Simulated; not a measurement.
# Ca2Mo2O8, r2SCAN with spin-orbit coupling: a self-consistent calculation at fixed positions

Program: an electronic-structure code (development build), plane waves with its own PAW datasets. The cell is strained, with displaced atoms. It was generated, and needn't be a real material.

## Input

Lengths are in Å, energies in eV and positions fractional. Keys for the starting density, mixing and convergence are left out.

```yaml
crystal:
  lattice:
    - [-2.55282822, 5.3818038, 2.55058884]
    - [2.47450791, -5.37058262, 2.53371606]
    - [2.54451946, 5.36669826, -2.52707052]
  atoms:
    - { symbol: Ca, position: [0.60621797, 0.25593958, 0.86305859] }
    - { symbol: Ca, position: [0.36475696, 0.72254853, 0.14093223] }
    - { symbol: Mo, position: [0.11876553, 0.23524464, 0.36027725] }
    - { symbol: Mo, position: [0.90208466, 0.76367573, 0.63037924] }
    - { symbol: O, position: [0.18749315, 0.10991716, 0.8659946] }
    - { symbol: O, position: [0.75092041, 0.38285136, 0.57393902] }
    - { symbol: O, position: [0.83268743, 0.88950505, 0.14536951] }
    - { symbol: O, position: [0.24768528, 0.63774167, 0.4438494] }
    - { symbol: O, position: [0.03592071, 0.30392134, 0.69845171] }
    - { symbol: O, position: [0.38618908, 0.18407814, 0.21813781] }
    - { symbol: O, position: [0.95409169, 0.66170103, 0.26509604] }
    - { symbol: O, position: [0.59096151, 0.78601863, 0.74775308] }
kpoints:
  mp_grid: { grid: [4, 5, 4], shift: [0.5, 0.5, 0.5] }
magnetization:
  noncollinear: true
  spin_orbit: true
scf:
  occupations: { method: fermi_dirac, width: 0.0352 }
hamiltonian:
  pseudopotentials: { kind: paw_fr }
  xc: r2scan
basis:
  ecutwfc: 500
```

## Result

- Free energy: -18120.7237 eV per cell, -1510.0603 eV per atom (its zero depends on the PAW datasets)
- Energy extrapolated to zero smearing: -18120.7237 eV per cell
- Valence electrons: 96
- k-points at the start of the run: 40
- Spin: spinor wavefunctions, with every site's spin moment under 0.01 μB

Electrons near each atom are the smooth valence density's integral over a sphere (radii in Å: Ca 1.40, Mo 1.40, O 0.95). The spheres may overlap, only waves up to 11 Å⁻¹ are summed, and the values aren't ionic charges.

| Atom | Electrons |
|---|---|
| Ca 1 | 8.75 |
| Ca 2 | 8.67 |
| Mo 3 | 15.42 |
| Mo 4 | 14.89 |
| O 5 | 6.17 |
| O 6 | 5.96 |
| O 7 | 6.25 |
| O 8 | 5.92 |
| O 9 | 5.77 |
| O 10 | 5.82 |
| O 11 | 5.74 |
| O 12 | 5.68 |

Long-wave Fourier components of the smooth valence density, as its integral over the cell times exp(-iG·r), in electrons:

| h k l | d, Å | Re | Im |
|---|---|---|---|
| 1 -1 1 | 5.374 | 4.83 | -2.20 |
| 1 0 0 | 4.604 | 11.8 | -2.63 |
| 0 1 -1 | 4.588 | 7.67 | -1.51 |
| 1 -1 0 | 4.550 | 8.42 | -2.23 |
| 0 0 1 | 4.545 | -8.27 | -0.34 |
| 1 0 -1 | 3.597 | 0.66 | 0.75 |
| 0 1 0 | 3.547 | -0.29 | 0.23 |
| 2 -1 0 | 2.995 | 25.4 | -0.67 |
| 0 1 -2 | 2.983 | -26.4 | -1.32 |
| 1 0 1 | 2.963 | -26.3 | -2.05 |
| 1 -2 1 | 2.958 | 28.5 | -2.78 |
| 2 -1 1 | 2.935 | -3.19 | 0.26 |
| 1 -2 2 | 2.923 | -8.11 | -0.10 |
| 2 -2 1 | 2.918 | 4.88 | -3.92 |

This state isn't known to be the ground state.
